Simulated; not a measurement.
# Pr2Co2AlC, a composed functional: a self-consistent calculation at fixed positions

Program: an electronic-structure code (development build), plane waves with its own PAW datasets. The cell is disordered. It was generated, and needn't be a real material.

## Input

Lengths are in Å, energies in eV and positions fractional. Keys for the starting density, mixing and convergence are left out.

```yaml
crystal:
  lattice:
    - [5.266677, -0.208329, -1.108345]
    - [-1.276259, 5.138987, -0.820958]
    - [0.807901, -0.996674, 4.779593]
  atoms:
    - { symbol: Pr, position: [0.277862, 0.219258, 0.957591] }
    - { symbol: Pr, position: [0.826342, 0.373456, 0.429471] }
    - { symbol: Co, position: [0.414103, 0.839371, 0.218761] }
    - { symbol: Co, position: [0.380603, 0.670905, 0.628766] }
    - { symbol: Al, position: [0.939099, 0.75315, 0.055824] }
    - { symbol: C, position: [0.689187, 0.059929, 0.746802] }
kpoints:
  mp_grid: { grid: [4, 4, 4], shift: [0.0, 0.5, 0.5] }
magnetization:
  spin_polarized: false
scf:
  occupations: { method: fermi_dirac, width: 0.1006 }
  lower_state_search: "off"
hamiltonian:
  pseudopotentials: { kind: paw }
  xc:
    exchange: { pbe: { weight: 1.0, kappa: 1.08, mu: 0.1406 } }
    correlation: lyp
basis:
  ecutwfc: 420
```

## Result

- Free energy: -24654.0670 eV per cell, -4109.0112 eV per atom (its zero depends on the PAW datasets)
- Energy extrapolated to zero smearing: -24653.6384 eV per cell
- Valence electrons: 67
- k-points at the start of the run: 32
- Spin: not polarised

Electrons near each atom are the smooth valence density's integral over a sphere (radii in Å: Pr 1.40, Co 1.39, Al 1.40, C 1.06). The spheres may overlap, only waves up to 11 Å⁻¹ are summed, and the values aren't ionic charges.

| Atom | Electrons |
|---|---|
| Pr 1 | 10.43 |
| Pr 2 | 10.45 |
| Co 3 | 16.40 |
| Co 4 | 16.45 |
| Al 5 | 1.96 |
| C 6 | 3.31 |

Long-wave Fourier components of the smooth valence density, as its integral over the cell times exp(-iG·r), in electrons:

| h k l | d, Å | Re | Im |
|---|---|---|---|
| 1 0 0 | 5.182 | -21.2 | -15.4 |
| 0 1 0 | 4.771 | -0.61 | 11.0 |
| 0 0 1 | 4.535 | -5.45 | -2.51 |
| 0 1 -1 | 4.239 | 8.93 | -0.71 |
| 1 -1 0 | 4.108 | -18.2 | 16.2 |
| 1 0 -1 | 3.669 | -0.52 | -8.33 |
| 1 -1 1 | 3.481 | 6.31 | 2.56 |
| 1 0 1 | 3.204 | 2.79 | -4.22 |
| 1 1 0 | 3.115 | 7.77 | -19.5 |
| 1 1 -1 | 3.112 | -1.65 | -1.18 |
| 0 1 1 | 2.779 | 12.3 | -13.3 |
| 1 -1 -1 | 2.740 | 13.4 | -17.6 |
| 2 0 0 | 2.591 | -1.78 | 25.7 |
| 2 -1 0 | 2.590 | 17.5 | -15.3 |

This state isn't known to be the ground state.
